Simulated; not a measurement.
# Pb4, revPBE: a self-consistent calculation at fixed positions

Program: an electronic-structure code (development build), plane waves with its own PAW datasets. The cell is a slab in vacuum. It was generated, and needn't be a real material.

## Input

Lengths are in Å, energies in eV and positions fractional. Keys for the starting density, mixing and convergence are left out.

```yaml
crystal:
  lattice:
    - [5.005707, 0.0, 0.0]
    - [0.14717, 5.118426, 0.0]
    - [0.0, 0.0, 13.356755]
  atoms:
    - { symbol: Pb, position: [0.988999, 0.017373, 0.087896] }
    - { symbol: Pb, position: [0.027938, 0.563797, 0.266816] }
    - { symbol: Pb, position: [0.521421, 0.039195, 0.262114] }
    - { symbol: Pb, position: [0.527924, 0.501397, 0.091505] }
kpoints:
  mp_grid: { grid: [4, 4, 1], shift: [0.0, 0.5, 0.0] }
magnetization:
  spin_polarized: false
scf:
  occupations: { method: methfessel_paxton, width: 0.0629 }
  lower_state_search: "off"
hamiltonian:
  pseudopotentials: { kind: paw }
  xc: revpbe
basis:
  ecutwfc: 420
```

## Result

- Free energy: -47668.4899 eV per cell, -11917.1225 eV per atom (its zero depends on the PAW datasets)
- Energy extrapolated to zero smearing: -47668.4894 eV per cell
- Valence electrons: 56
- k-points at the start of the run: 8
- Spin: not polarised

Electrons near each atom are the smooth valence density's integral over a sphere (radii in Å: Pb 1.40). The spheres may overlap, only waves up to 11 Å⁻¹ are summed, and the values aren't ionic charges.

| Atom | Electrons |
|---|---|
| Pb 1 | 11.93 |
| Pb 2 | 11.92 |
| Pb 3 | 11.93 |
| Pb 4 | 11.94 |

Long-wave Fourier components of the smooth valence density, as its integral over the cell times exp(-iG·r), in electrons:

| h k l | d, Å | Re | Im |
|---|---|---|---|
| 0 0 1 | 13.357 | 20.3 | -41.2 |
| 0 0 2 | 6.678 | -13.4 | -17.5 |
| 0 1 0 | 5.118 | 0.47 | 0.50 |
| 1 0 0 | 5.004 | 0.06 | 2.20 |
| 0 1 1 | 4.779 | 1.30 | -1.47 |
| 0 1 -1 | 4.779 | -0.68 | -0.85 |
| 1 0 1 | 4.686 | 0.89 | 2.47 |
| 1 0 -1 | 4.686 | -1.01 | 2.01 |
| 0 0 3 | 4.452 | 2.96 | -0.60 |
| 0 1 2 | 4.062 | -1.50 | -2.01 |
| 0 1 -2 | 4.062 | 1.10 | -1.61 |
| 1 0 2 | 4.004 | 2.85 | 1.96 |
| 1 0 -2 | 4.004 | -1.66 | 0.74 |
| 1 1 0 | 3.631 | 1.92 | 6.12 |

This state isn't known to be the ground state.
